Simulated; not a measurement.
# Cl8Cd4, PBEsol: a self-consistent calculation at fixed positions

Program: an electronic-structure code (development build), plane waves with its own PAW datasets. The cell is a known structure type with other elements put in, then strained and with its atoms displaced. It was generated, and needn't be a real material.

## Input

Lengths are in Å, energies in eV and positions fractional. Keys for the starting density, mixing and convergence are left out.

```yaml
crystal:
  lattice:
    - [6.306098, 0.004901, -0.138063]
    - [0.005852, 7.766808, 0.022238]
    - [-0.131248, 0.017705, 6.62016]
  atoms:
    - { symbol: Cl, position: [0.105247, 0.61536, 0.993163] }
    - { symbol: Cl, position: [0.897652, 0.359395, 0.496504] }
    - { symbol: Cl, position: [0.425337, 0.146056, 0.492386] }
    - { symbol: Cl, position: [0.58973, 0.857348, 0.015889] }
    - { symbol: Cd, position: [0.074603, 0.131867, 0.399727] }
    - { symbol: Cd, position: [0.902957, 0.859769, 0.911411] }
    - { symbol: Cd, position: [0.417435, 0.60568, 0.841182] }
    - { symbol: Cd, position: [0.622972, 0.365099, 0.369794] }
    - { symbol: Cl, position: [0.097215, 0.135481, 0.98083] }
    - { symbol: Cl, position: [0.882835, 0.86023, 0.498129] }
    - { symbol: Cl, position: [0.419744, 0.620995, 0.510722] }
    - { symbol: Cl, position: [0.571005, 0.381397, 0.993471] }
kpoints:
  mp_grid: { grid: [3, 3, 3], shift: [0.0, 0.5, 0.0] }
magnetization:
  spin_polarized: false
scf:
  occupations: { method: fermi_dirac, width: 0.0124 }
  lower_state_search: "off"
hamiltonian:
  pseudopotentials: { kind: paw }
  xc: pbesol
basis:
  ecutwfc: 420
```

## Result

- Free energy: -41229.4794 eV per cell, -3435.7899 eV per atom (its zero depends on the PAW datasets)
- Energy extrapolated to zero smearing: -41229.4794 eV per cell
- Valence electrons: 136
- k-points at the start of the run: 14
- Spin: not polarised

Electrons near each atom are the smooth valence density's integral over a sphere (radii in Å: Cl 1.28, Cd 1.40). The spheres may overlap, only waves up to 11 Å⁻¹ are summed, and the values aren't ionic charges.

| Atom | Electrons |
|---|---|
| Cl 1 | 6.36 |
| Cl 2 | 6.94 |
| Cl 3 | 6.37 |
| Cl 4 | 6.40 |
| Cd 5 | 18.94 |
| Cd 6 | 19.02 |
| Cd 7 | 19.25 |
| Cd 8 | 19.51 |
| Cl 9 | 6.16 |
| Cl 10 | 6.16 |
| Cl 11 | 6.33 |
| Cl 12 | 6.34 |

Long-wave Fourier components of the smooth valence density, as its integral over the cell times exp(-iG·r), in electrons:

| h k l | d, Å | Re | Im |
|---|---|---|---|
| 0 1 0 | 7.767 | -4.46 | -2.36 |
| 0 0 1 | 6.616 | -1.77 | 1.49 |
| 1 0 0 | 6.302 | 0.08 | 6.43 |
| 0 1 1 | 5.050 | -32.0 | 31.3 |
| 0 1 -1 | 5.022 | 31.5 | 40.7 |
| 1 1 0 | 4.898 | 38.7 | 0.20 |
| 1 -1 0 | 4.890 | 39.4 | 1.89 |
| 1 0 -1 | 4.661 | -6.39 | 3.04 |
| 1 0 1 | 4.471 | 6.98 | -5.35 |
| 1 -1 -1 | 4.001 | 23.2 | 5.69 |
| 1 1 -1 | 3.992 | 9.26 | 21.1 |
| 0 2 0 | 3.883 | -5.94 | 0.01 |
| 1 1 1 | 3.883 | -18.7 | 22.9 |
| 1 -1 1 | 3.866 | -12.8 | 16.5 |

This state isn't known to be the ground state.
